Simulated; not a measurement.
# F6Tb2, PBE: a self-consistent calculation at fixed positions

Program: an electronic-structure code (development build), plane waves with its own PAW datasets. The cell is a known structure type with other elements put in, then strained and with its atoms displaced. It was generated, and needn't be a real material.

## Input

Lengths are in Å, energies in eV and positions fractional. Keys for the starting density, mixing and convergence are left out.

```yaml
crystal:
  lattice:
    - [5.324397, 0.026976, 0.020463]
    - [-2.638836, 4.745589, -0.044101]
    - [-2.635387, 1.536512, 4.911346]
  atoms:
    - { symbol: F, position: [0.074883, 0.586957, 0.251806] }
    - { symbol: F, position: [0.41115, 0.24639, 0.24618] }
    - { symbol: F, position: [0.753309, 0.93525, 0.250344] }
    - { symbol: F, position: [0.933026, 0.41504, 0.76868] }
    - { symbol: F, position: [0.573236, 0.758208, 0.751448] }
    - { symbol: F, position: [0.238379, 0.080711, 0.746864] }
    - { symbol: Tb, position: [0.161582, 0.833079, 0.493783] }
    - { symbol: Tb, position: [0.835662, 0.184175, 0.495274] }
kpoints:
  mp_grid: { grid: [4, 4, 4], shift: [0.0, 0.0, 0.5] }
magnetization:
  spin_polarized: false
scf:
  occupations: { method: fermi_dirac }
  lower_state_search: "off"
hamiltonian:
  pseudopotentials: { kind: paw }
  xc: pbe
basis:
  ecutwfc: 420
```

## Result

- Free energy: -24738.0019 eV per cell, -3092.2502 eV per atom (its zero depends on the PAW datasets)
- Energy extrapolated to zero smearing: -24737.2463 eV per cell
- Valence electrons: 80
- k-points at the start of the run: 32
- Spin: not polarised

Electrons near each atom are the smooth valence density's integral over a sphere (radii in Å: F 0.96, Tb 1.40). The spheres may overlap, only waves up to 11 Å⁻¹ are summed, and the values aren't ionic charges.

| Atom | Electrons |
|---|---|
| F 1 | 6.74 |
| F 2 | 6.71 |
| F 3 | 6.72 |
| F 4 | 6.70 |
| F 5 | 6.71 |
| F 6 | 6.72 |
| Tb 7 | 17.14 |
| Tb 8 | 17.14 |

Long-wave Fourier components of the smooth valence density, as the integral over the cell of the density times exp(-iG·r), in electrons:

| h k l | d, Å | Re | Im |
|---|---|---|---|
| 0 0 1 | 4.932 | -29.4 | -1.04 |
| 0 1 0 | 4.549 | 14.1 | -1.24 |
| 1 0 0 | 4.450 | 16.0 | -0.68 |
| 1 -1 -1 | 4.399 | 16.1 | 0.36 |
| 0 1 1 | 3.976 | -13.6 | -0.32 |
| 1 0 -1 | 3.947 | -14.8 | 0.61 |
| 1 -1 0 | 3.947 | -15.2 | 0.14 |
| 0 1 -1 | 2.941 | -10.5 | 0.64 |
| 1 0 1 | 2.898 | -10.7 | -0.07 |
| 1 -1 -2 | 2.870 | -10.9 | 0.74 |
| 1 1 0 | 2.737 | 6.18 | -0.89 |
| 1 -2 -1 | 2.713 | 5.38 | 0.47 |
| 2 -1 -1 | 2.662 | 6.01 | -0.41 |
| 1 -1 1 | 2.509 | 8.87 | 1.24 |

This state isn't known to be the ground state. Spin polarisation was switched off, and a magnetic state may lie much lower.
